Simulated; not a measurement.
# Au15Eu3, PBE: a self-consistent calculation at fixed positions

Program: an electronic-structure code (development build), plane waves with its own PAW datasets. The cell is a slab in vacuum. It was generated, and needn't be a real material.

## Input

Lengths are in Å, energies in eV and positions fractional. Keys for the starting density, mixing and convergence are left out.

```yaml
crystal:
  lattice:
    - [5.559363, 0.0, 0.0]
    - [-2.81581, -4.81471, 0.0]
    - [0.0, 0.0, 24.387232]
  atoms:
    - { symbol: Au, position: [0.642085, 0.306876, 0.138497] }
    - { symbol: Au, position: [0.688542, 0.296352, 0.319489] }
    - { symbol: Au, position: [0.668462, 0.244692, 0.510657] }
    - { symbol: Au, position: [0.311561, 0.651892, 0.139441] }
    - { symbol: Au, position: [0.305627, 0.586923, 0.326921] }
    - { symbol: Au, position: [0.337061, 0.598185, 0.522867] }
    - { symbol: Eu, position: [0.999901, 0.999307, 0.138642] }
    - { symbol: Eu, position: [0.003423, 0.95963, 0.327991] }
    - { symbol: Eu, position: [0.98273, 0.932059, 0.51806] }
    - { symbol: Au, position: [0.964423, 0.489759, 0.054906] }
    - { symbol: Au, position: [0.989462, 0.470811, 0.233052] }
    - { symbol: Au, position: [0.011704, 0.442765, 0.430651] }
    - { symbol: Au, position: [0.506114, 0.507743, 0.049907] }
    - { symbol: Au, position: [0.507596, 0.464419, 0.22603] }
    - { symbol: Au, position: [0.491333, 0.45351, 0.427272] }
    - { symbol: Au, position: [0.479538, 0.956224, 0.04976] }
    - { symbol: Au, position: [0.545047, 0.02129, 0.238959] }
    - { symbol: Au, position: [0.4904, 0.901361, 0.419403] }
kpoints:
  mp_grid: { grid: [4, 4, 1], shift: [0.5, 0.0, 0.0] }
magnetization:
  spin_polarized: false
scf:
  occupations: { method: fermi_dirac }
  lower_state_search: "off"
hamiltonian:
  pseudopotentials: { kind: paw }
  xc: pbe
basis:
  ecutwfc: 420
```

## Result

- Free energy: -223520.8412 eV per cell, -12417.8245 eV per atom (its zero depends on the PAW datasets)
- Energy extrapolated to zero smearing: -223519.3693 eV per cell
- Valence electrons: 336
- k-points at the start of the run: 8
- Spin: not polarised

Electrons near each atom are the smooth valence density's integral over a sphere (radii in Å: Au 1.40, Eu 1.40). The spheres may overlap, only waves up to 11 Å⁻¹ are summed, and the values aren't ionic charges.

| Atom | Electrons |
|---|---|
| Au 1 | 18.08 |
| Au 2 | 18.08 |
| Au 3 | 17.89 |
| Au 4 | 17.99 |
| Au 5 | 17.88 |
| Au 6 | 17.82 |
| Eu 7 | 14.66 |
| Eu 8 | 14.65 |
| Eu 9 | 14.65 |
| Au 10 | 17.97 |
| Au 11 | 18.10 |
| Au 12 | 18.00 |
| Au 13 | 17.92 |
| Au 14 | 18.01 |
| Au 15 | 17.97 |
| Au 16 | 17.91 |
| Au 17 | 18.15 |
| Au 18 | 17.98 |

Long-wave Fourier components of the smooth valence density, as the integral over the cell of the density times exp(-iG·r), in electrons:

| h k l | d, Å | Re | Im |
|---|---|---|---|
| 0 0 1 | 24.387 | -34.5 | -184 |
| 0 0 2 | 12.194 | 34.3 | -21.6 |
| 0 0 3 | 8.129 | -37.9 | -46.9 |
| 0 0 4 | 6.097 | 28.2 | -28.3 |
| 0 0 5 | 4.877 | -30.8 | -24.7 |
| 1 -1 0 | 4.830 | -51.9 | 17.1 |
| 0 1 0 | 4.815 | -55.0 | -11.9 |
| 1 0 0 | 4.799 | -50.0 | 4.15 |
| 1 -1 1 | 4.738 | 2.40 | 16.1 |
| 1 -1 -1 | 4.738 | -7.82 | -47.8 |
| 0 1 1 | 4.723 | -13.4 | 36.9 |
| 0 1 -1 | 4.723 | 11.7 | -27.0 |
| 1 0 1 | 4.709 | 1.04 | 29.8 |
| 1 0 -1 | 4.709 | -7.70 | -24.5 |

This state isn't known to be the ground state. Spin polarisation was switched off, and a magnetic state may lie much lower.
